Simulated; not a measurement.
# I2O6Li2, PBE: a self-consistent calculation at fixed positions

Program: an electronic-structure code (development build), plane waves with its own PAW datasets. The cell is strained, with displaced atoms. It was generated, and needn't be a real material.

## Input

Lengths are in Å, energies in eV and positions fractional. Keys for the starting density, mixing and convergence are left out.

```yaml
crystal:
  lattice:
    - [2.793763, 4.829015, -0.02642]
    - [-2.75854, 4.808679, -0.004337]
    - [-0.020847, -0.016763, 5.242534]
  atoms:
    - { symbol: I, position: [0.352982, 0.342597, 0.280109] }
    - { symbol: I, position: [0.669331, 0.662804, 0.718728] }
    - { symbol: O, position: [0.335425, 0.657737, 0.042787] }
    - { symbol: O, position: [0.33928, 0.961199, 0.511388] }
    - { symbol: O, position: [0.004082, 0.36029, 0.002043] }
    - { symbol: O, position: [0.698299, 0.321972, 0.487616] }
    - { symbol: O, position: [0.644492, 0.029909, 0.963626] }
    - { symbol: O, position: [0.985963, 0.707572, 0.471419] }
    - { symbol: Li, position: [0.996984, 0.034848, 0.213457] }
    - { symbol: Li, position: [0.026952, 0.961604, 0.778643] }
kpoints:
  mp_grid: { grid: [4, 4, 4], shift: [0.5, 0.5, 0.0] }
magnetization:
  spin_polarized: false
scf:
  occupations: { method: fermi_dirac }
  lower_state_search: "off"
hamiltonian:
  pseudopotentials: { kind: paw }
  xc: pbe
basis:
  ecutwfc: 420
```

## Result

- Free energy: -18829.6522 eV per cell, -1882.9652 eV per atom (its zero depends on the PAW datasets)
- Energy extrapolated to zero smearing: -18829.6379 eV per cell
- Valence electrons: 76
- k-points at the start of the run: 32
- Spin: not polarised

Electrons near each atom are the smooth valence density's integral over a sphere (radii in Å: I 1.40, O 0.95, Li 1.40). The spheres may overlap, only waves up to 11 Å⁻¹ are summed, and the values aren't ionic charges.

| Atom | Electrons |
|---|---|
| I 1 | 14.71 |
| I 2 | 14.75 |
| O 3 | 5.51 |
| O 4 | 5.54 |
| O 5 | 5.48 |
| O 6 | 5.55 |
| O 7 | 5.46 |
| O 8 | 5.47 |
| Li 9 | 2.88 |
| Li 10 | 2.80 |

Long-wave Fourier components of the smooth valence density, as the integral over the cell of the density times exp(-iG·r), in electrons:

| h k l | d, Å | Re | Im |
|---|---|---|---|
| 0 0 1 | 5.242 | -4.29 | -1.31 |
| 1 0 0 | 4.826 | -9.63 | 1.17 |
| 1 1 0 | 4.819 | -5.27 | 0.86 |
| 0 1 0 | 4.796 | -9.19 | 1.30 |
| 1 0 -1 | 3.568 | 21.1 | -1.81 |
| 1 1 -1 | 3.559 | -19.1 | 4.96 |
| 0 1 1 | 3.545 | -16.8 | 0.63 |
| 1 1 1 | 3.537 | 19.3 | -2.23 |
| 1 0 1 | 3.533 | -16.9 | -1.31 |
| 0 1 -1 | 3.532 | 18.1 | -5.16 |
| 2 1 0 | 2.789 | 9.66 | -2.73 |
| 1 -1 0 | 2.776 | 7.35 | -1.49 |
| 1 2 0 | 2.772 | 11.1 | -0.55 |
| 0 0 2 | 2.621 | 3.28 | 0.79 |

This state isn't known to be the ground state.
